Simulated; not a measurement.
# HSnGaY, PBE: a self-consistent calculation at fixed positions

Program: an electronic-structure code (development build), plane waves with its own PAW datasets. The cell is a known structure type with other elements put in, then strained and with its atoms displaced. It was generated, and needn't be a real material.

## Input

Lengths are in Å, energies in eV and positions fractional. Keys for the starting density, mixing and convergence are left out.

```yaml
crystal:
  lattice:
    - [2.142971, 3.975204, -0.081934]
    - [-2.18815, 4.001288, -0.064441]
    - [-0.019817, -0.095739, 4.920891]
  atoms:
    - { symbol: H, position: [0.679634, 0.673104, 0.972189] }
    - { symbol: Sn, position: [0.318839, 0.33306, 0.452319] }
    - { symbol: Ga, position: [0.632492, 0.689295, 0.6144] }
    - { symbol: "Y", position: [0.00224, 0.001171, 0.983266] }
kpoints:
  mp_grid: { grid: [5, 5, 4], shift: [0.5, 0.5, 0.0] }
magnetization:
  spin_polarized: false
scf:
  occupations: { method: fermi_dirac }
  lower_state_search: "off"
hamiltonian:
  pseudopotentials: { kind: paw }
  xc: pbe
basis:
  ecutwfc: 420
```

## Result

- Free energy: -13672.5694 eV per cell, -3418.1423 eV per atom (its zero depends on the PAW datasets)
- Energy extrapolated to zero smearing: -13672.5281 eV per cell
- Valence electrons: 39
- k-points at the start of the run: 51
- Spin: not polarised

Electrons near each atom are the smooth valence density's integral over a sphere (radii in Å: H 0.66, Sn 1.40, Ga 1.40, Y 1.40). The spheres may overlap, only waves up to 11 Å⁻¹ are summed, and the values aren't ionic charges.

| Atom | Electrons |
|---|---|
| H 1 | 0.63 |
| Sn 2 | 12.32 |
| Ga 3 | 12.17 |
| Y 4 | 8.75 |

Long-wave Fourier components of the smooth valence density, as its integral over the cell times exp(-iG·r), in electrons:

| h k l | d, Å | Re | Im |
|---|---|---|---|
| 0 0 1 | 4.918 | -10.4 | 5.02 |
| 1 1 0 | 3.986 | -4.01 | -1.93 |
| 0 1 0 | 3.825 | -2.48 | 1.63 |
| 1 0 0 | 3.787 | -4.76 | -0.72 |
| 1 1 -1 | 3.156 | 5.07 | -0.28 |
| 1 1 1 | 3.041 | 19.9 | -1.57 |
| 1 0 -1 | 3.038 | 19.6 | 5.09 |
| 0 1 -1 | 3.035 | 19.2 | 1.48 |
| 0 1 1 | 3.004 | 3.48 | 0.45 |
| 1 0 1 | 2.964 | 5.90 | 0.00 |
| 0 0 2 | 2.459 | 11.0 | -3.20 |
| 1 2 0 | 2.277 | 17.8 | -0.14 |
| 2 1 0 | 2.253 | 17.2 | 3.01 |
| 1 -1 0 | 2.165 | 16.4 | 3.03 |

This state isn't known to be the ground state.
